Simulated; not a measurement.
# Rh8Pr4, PBE +U: a self-consistent calculation at fixed positions

Program: an electronic-structure code (development build), plane waves with its own PAW datasets. The cell matches entry 1538206 of the Crystallography Open Database, at 0.989 times its volume per atom.

## Input

Lengths are in Å, energies in eV and positions fractional. Keys for the starting density, mixing and convergence are left out.

```yaml
crystal:
  lattice:
    - [0.0, 3.77707556, 3.77707556]
    - [3.77707556, 0.0, 3.77707556]
    - [7.55415112, 7.55415112, 0.0]
  atoms:
    - { symbol: Rh, position: [0.625, 0.625, 0.3125] }
    - { symbol: Rh, position: [0.625, 0.625, 0.8125] }
    - { symbol: Rh, position: [0.125, 0.625, 0.3125] }
    - { symbol: Rh, position: [0.125, 0.625, 0.8125] }
    - { symbol: Rh, position: [0.625, 0.625, 0.0625] }
    - { symbol: Rh, position: [0.625, 0.625, 0.5625] }
    - { symbol: Rh, position: [0.625, 0.125, 0.3125] }
    - { symbol: Rh, position: [0.625, 0.125, 0.8125] }
    - { symbol: Pr, position: [0.0, 0.0, 0.0] }
    - { symbol: Pr, position: [0.0, 0.0, 0.5] }
    - { symbol: Pr, position: [0.25, 0.25, 0.125] }
    - { symbol: Pr, position: [0.25, 0.25, 0.625] }
kpoints:
  mp_grid: { grid: [4, 4, 2], shift: [0.0, 0.0, 0.0] }
magnetization:
  spin_polarized: true
scf:
  occupations: { method: fermi_dirac }
hamiltonian:
  pseudopotentials: { kind: paw }
  xc: pbe
  hubbard:
    projectors: all-electron-ortho-atomic
    sites: [{ species: Pr, l: f, u_eff: 7.27 }]
basis:
  ecutwfc: 420
```

## Result

- Free energy: -78965.5554 eV per cell, -6580.4630 eV per atom (its zero depends on the PAW datasets)
- Energy extrapolated to zero smearing: -78965.4125 eV per cell
- Valence electrons: 188
- k-points at the start of the run: 20 (the crystal's symmetry wasn't imposed)
- Spin: collinear
- Total spin moment of the cell: about 8.0 μB

Electrons near each atom are the smooth valence density's integral over a sphere (radii in Å: Rh 1.40, Pr 1.40). The spheres may overlap, only waves up to 11 Å⁻¹ are summed, and the values aren't ionic charges. The spin moments are the program's own, from other spheres that don't overlap.

| Atom | Electrons | Spin moment, μB |
|---|---|---|
| Rh 1 | 16.41 | -0.06 |
| Rh 2 | 16.41 | -0.06 |
| Rh 3 | 16.41 | -0.05 |
| Rh 4 | 16.41 | -0.05 |
| Rh 5 | 16.41 | -0.05 |
| Rh 6 | 16.41 | -0.05 |
| Rh 7 | 16.41 | -0.06 |
| Rh 8 | 16.41 | -0.06 |
| Pr 9 | 10.54 | 2.02 |
| Pr 10 | 10.54 | 2.02 |
| Pr 11 | 10.54 | 2.02 |
| Pr 12 | 10.54 | 2.02 |

Long-wave Fourier components of the smooth valence density, as its integral over the cell times exp(-iG·r), in electrons:

| h k l | d, Å | Re | Im |
|---|---|---|---|
| 0 0 2 | 4.361 | -21.5 | 21.5 |
| 0 1 0 | 4.361 | -21.5 | 21.5 |
| 1 0 0 | 4.361 | -21.5 | 21.5 |
| 1 1 2 | 4.361 | -21.5 | -21.5 |
| 0 1 -2 | 2.671 | 18.3 | -0.01 |
| 1 0 -2 | 2.671 | 18.3 | 0.00 |
| 1 1 4 | 2.671 | 18.3 | -0.01 |
| 1 2 2 | 2.671 | 18.3 | -0.01 |
| 1 -1 0 | 2.671 | 18.3 | 0.01 |
| 2 1 2 | 2.671 | 18.3 | -0.01 |
| 0 1 4 | 2.278 | 29.5 | 29.5 |
| 0 2 2 | 2.278 | 29.5 | 29.5 |
| 1 0 4 | 2.278 | 29.5 | 29.5 |
| 1 1 -2 | 2.278 | 29.5 | -29.5 |

This state isn't known to be the ground state. An open f shell has many self-consistent states, and a run often ends in a higher one.
